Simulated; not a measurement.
# ZnS4Cd, r2SCAN: a self-consistent calculation at fixed positions

Program: an electronic-structure code (development build), plane waves with its own PAW datasets. The cell is a known structure type with other elements put in, then strained and with its atoms displaced. It was generated, and needn't be a real material.

## Input

Lengths are in Å, energies in eV and positions fractional. Keys for the starting density, mixing and convergence are left out.

```yaml
crystal:
  lattice:
    - [0.040475, 0.01192, 4.1727]
    - [5.715662, -5.440354, 2.124203]
    - [5.949866, 5.715033, -2.016894]
  atoms:
    - { symbol: Zn, position: [0.007416, 0.99457, 0.003237] }
    - { symbol: S, position: [0.434639, 0.014514, 0.283526] }
    - { symbol: S, position: [0.553538, 0.280594, 0.984817] }
    - { symbol: S, position: [0.171378, 0.98644, 0.717272] }
    - { symbol: S, position: [0.862523, 0.722101, 0.016797] }
    - { symbol: Cd, position: [0.747743, 0.50352, 0.501198] }
kpoints:
  mp_grid: { grid: [5, 3, 2], shift: [0.5, 0.0, 0.5] }
magnetization:
  spin_polarized: false
scf:
  occupations: { method: fermi_dirac, width: 0.1288 }
  lower_state_search: "off"
hamiltonian:
  pseudopotentials: { kind: paw }
  xc: r2scan
basis:
  ecutwfc: 500
```

## Result

- Free energy: -15208.5400 eV per cell, -2534.7567 eV per atom (its zero depends on the PAW datasets)
- Energy extrapolated to zero smearing: -15208.1513 eV per cell
- Valence electrons: 56
- k-points at the start of the run: 15
- Spin: not polarised

Electrons near each atom are the smooth valence density's integral over a sphere (radii in Å: Zn 1.40, S 1.32, Cd 1.40). The spheres may overlap, only waves up to 11 Å⁻¹ are summed, and the values aren't ionic charges.

| Atom | Electrons |
|---|---|
| Zn 1 | 10.88 |
| S 2 | 4.80 |
| S 3 | 4.82 |
| S 4 | 4.80 |
| S 5 | 4.85 |
| Cd 6 | 18.45 |

Long-wave Fourier components of the smooth valence density, as its integral over the cell times exp(-iG·r), in electrons:

| h k l | d, Å | Re | Im |
|---|---|---|---|
| 0 0 1 | 8.260 | 1.10 | -0.14 |
| 0 1 0 | 7.873 | 1.33 | 0.78 |
| 0 1 1 | 5.827 | 24.5 | -0.34 |
| 0 1 -1 | 5.579 | 24.0 | 0.33 |
| 0 0 2 | 4.130 | 25.9 | -0.67 |
| 1 1 0 | 3.951 | 6.58 | -14.8 |
| 0 2 0 | 3.936 | 25.3 | 0.03 |
| 1 0 0 | 3.914 | 6.57 | 14.4 |
| 1 0 -1 | 3.905 | 7.18 | -15.2 |
| 1 1 -1 | 3.901 | 6.74 | 15.6 |
| 0 1 2 | 3.725 | -11.8 | 0.56 |
| 0 2 1 | 3.615 | -14.6 | 1.37 |
| 0 1 -2 | 3.594 | -14.5 | 0.77 |
| 0 2 -1 | 3.495 | -11.6 | 1.41 |

This state isn't known to be the ground state.
